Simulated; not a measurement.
# Ni3Se2Pb2, r2SCAN: a self-consistent calculation at fixed positions

Program: an electronic-structure code (development build), plane waves with its own PAW datasets. The cell matches entry 8104159 of the Crystallography Open Database, at 0.997 times its volume per atom.

## Input

Lengths are in Å, energies in eV and positions fractional. Keys for the starting density, mixing and convergence are left out.

```yaml
crystal:
  lattice:
    - [2.805763, 4.85972, 0.0]
    - [-2.805763, 4.85972, 0.0]
    - [0.0, -3.239813, 4.757614]
  atoms:
    - { symbol: Ni, position: [0.0, 0.0, 0.5] }
    - { symbol: Ni, position: [0.5, 0.0, 0.5] }
    - { symbol: Ni, position: [0.0, 0.5, 0.5] }
    - { symbol: Se, position: [0.2809, 0.2809, 0.8427] }
    - { symbol: Se, position: [0.7191, 0.7191, 0.1573] }
    - { symbol: Pb, position: [0.5, 0.5, 0.5] }
    - { symbol: Pb, position: [0.0, 0.0, 0.0] }
kpoints:
  mp_grid: { grid: [4, 4, 4], shift: [0.0, 0.0, 0.5] }
magnetization:
  spin_polarized: false
scf:
  occupations: { method: fermi_dirac, width: 0.1269 }
  lower_state_search: "off"
hamiltonian:
  pseudopotentials: { kind: paw }
  xc: r2scan
basis:
  ecutwfc: 500
```

## Result

- Free energy: -52335.8120 eV per cell, -7476.5446 eV per atom (its zero depends on the PAW datasets)
- Energy extrapolated to zero smearing: -52335.7249 eV per cell
- Valence electrons: 114
- k-points at the start of the run: 10
- Spin: not polarised

Electrons near each atom are the smooth valence density's integral over a sphere (radii in Å: Ni 1.38, Se 1.40, Pb 1.40). The spheres may overlap, only waves up to 11 Å⁻¹ are summed, and the values aren't ionic charges.

| Atom | Electrons |
|---|---|
| Ni 1 | 17.77 |
| Ni 2 | 17.77 |
| Ni 3 | 17.77 |
| Se 4 | 15.24 |
| Se 5 | 15.24 |
| Pb 6 | 12.03 |
| Pb 7 | 11.94 |

Long-wave Fourier components of the smooth valence density, as its integral over the cell times exp(-iG·r), in electrons:

| h k l | d, Å | Re | Im |
|---|---|---|---|
| 0 0 1 | 4.758 | -33.1 | 0.00 |
| 1 1 -1 | 4.600 | 10.7 | 0.00 |
| 0 1 0 | 4.600 | 10.7 | 0.00 |
| 1 0 0 | 4.600 | 10.7 | 0.00 |
| 1 1 0 | 4.017 | -19.7 | 0.00 |
| 0 1 -1 | 4.017 | -19.7 | 0.00 |
| 1 0 -1 | 4.017 | -19.7 | 0.00 |
| 0 1 1 | 2.876 | 16.0 | 0.00 |
| 1 0 1 | 2.876 | 16.0 | 0.00 |
| 1 1 -2 | 2.876 | 16.0 | 0.00 |
| 1 2 -1 | 2.806 | 21.4 | 0.00 |
| 1 -1 0 | 2.806 | 21.4 | 0.00 |
| 2 1 -1 | 2.806 | 21.4 | 0.00 |
| 0 1 -2 | 2.461 | -3.51 | 0.00 |

This state isn't known to be the ground state.
